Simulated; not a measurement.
# PrLi, r2SCAN: a self-consistent calculation at fixed positions

Program: an electronic-structure code (development build), plane waves with its own PAW datasets. The cell is a known structure type with other elements put in, then strained and with its atoms displaced. It was generated, and needn't be a real material.

## Input

Lengths are in Å, energies in eV and positions fractional. Keys for the starting density, mixing and convergence are left out.

```yaml
crystal:
  lattice:
    - [3.499932, 0.01813, -0.006247]
    - [0.01813, 3.454753, -0.011677]
    - [-0.00643, -0.012019, 3.575216]
  atoms:
    - { symbol: Pr, position: [0.513985, 0.460627, 0.495582], spin: 2.0 }
    - { symbol: Li, position: [0.974734, 0.996168, 0.991503], spin: 0.0 }
kpoints:
  mp_grid: { grid: [5, 5, 5], shift: [0.5, 0.5, 0.0] }
magnetization:
  spin_polarized: true
scf:
  occupations: { method: fermi_dirac }
hamiltonian:
  pseudopotentials: { kind: paw }
  xc: r2scan
basis:
  ecutwfc: 500
```

## Result

- Free energy: -7153.1796 eV per cell, -3576.5898 eV per atom (its zero depends on the PAW datasets)
- Energy extrapolated to zero smearing: -7153.1347 eV per cell
- Valence electrons: 16
- k-points at the start of the run: 63
- Spin: collinear
- Total spin moment of the cell: about 3.1 μB

Electrons near each atom are the smooth valence density's integral over a sphere (radii in Å: Pr 1.40, Li 1.40). The spheres may overlap, only waves up to 11 Å⁻¹ are summed, and the values aren't ionic charges. The spin moments are the program's own, from other spheres that don't overlap.

| Atom | Electrons | Spin moment, μB |
|---|---|---|
| Pr 1 | 10.58 | 2.42 |
| Li 2 | 2.94 | 0.12 |

Long-wave Fourier components of the smooth valence density, as its integral over the cell times exp(-iG·r), in electrons:

| h k l | d, Å | Re | Im |
|---|---|---|---|
| 0 0 1 | 3.575 | -4.89 | -0.08 |
| 1 0 0 | 3.500 | -4.75 | 0.90 |
| 0 1 0 | 3.455 | -4.46 | -1.57 |
| 1 0 -1 | 2.505 | 5.81 | -0.32 |
| 1 0 1 | 2.497 | 5.77 | 0.08 |
| 0 1 -1 | 2.493 | 5.70 | 0.87 |
| 0 1 1 | 2.476 | 5.58 | 1.25 |
| 1 1 0 | 2.471 | 5.65 | 0.95 |
| 1 -1 0 | 2.446 | 5.39 | -1.12 |
| 1 1 -1 | 2.040 | -1.18 | -0.16 |
| 1 1 1 | 2.026 | -1.14 | -0.14 |
| 1 -1 1 | 2.021 | -1.03 | 1.05 |
| 1 -1 -1 | 2.017 | -0.95 | 1.03 |
| 0 0 2 | 1.788 | 3.08 | 0.24 |

This state isn't known to be the ground state. An open f shell has many self-consistent states, and a run often ends in a higher one.
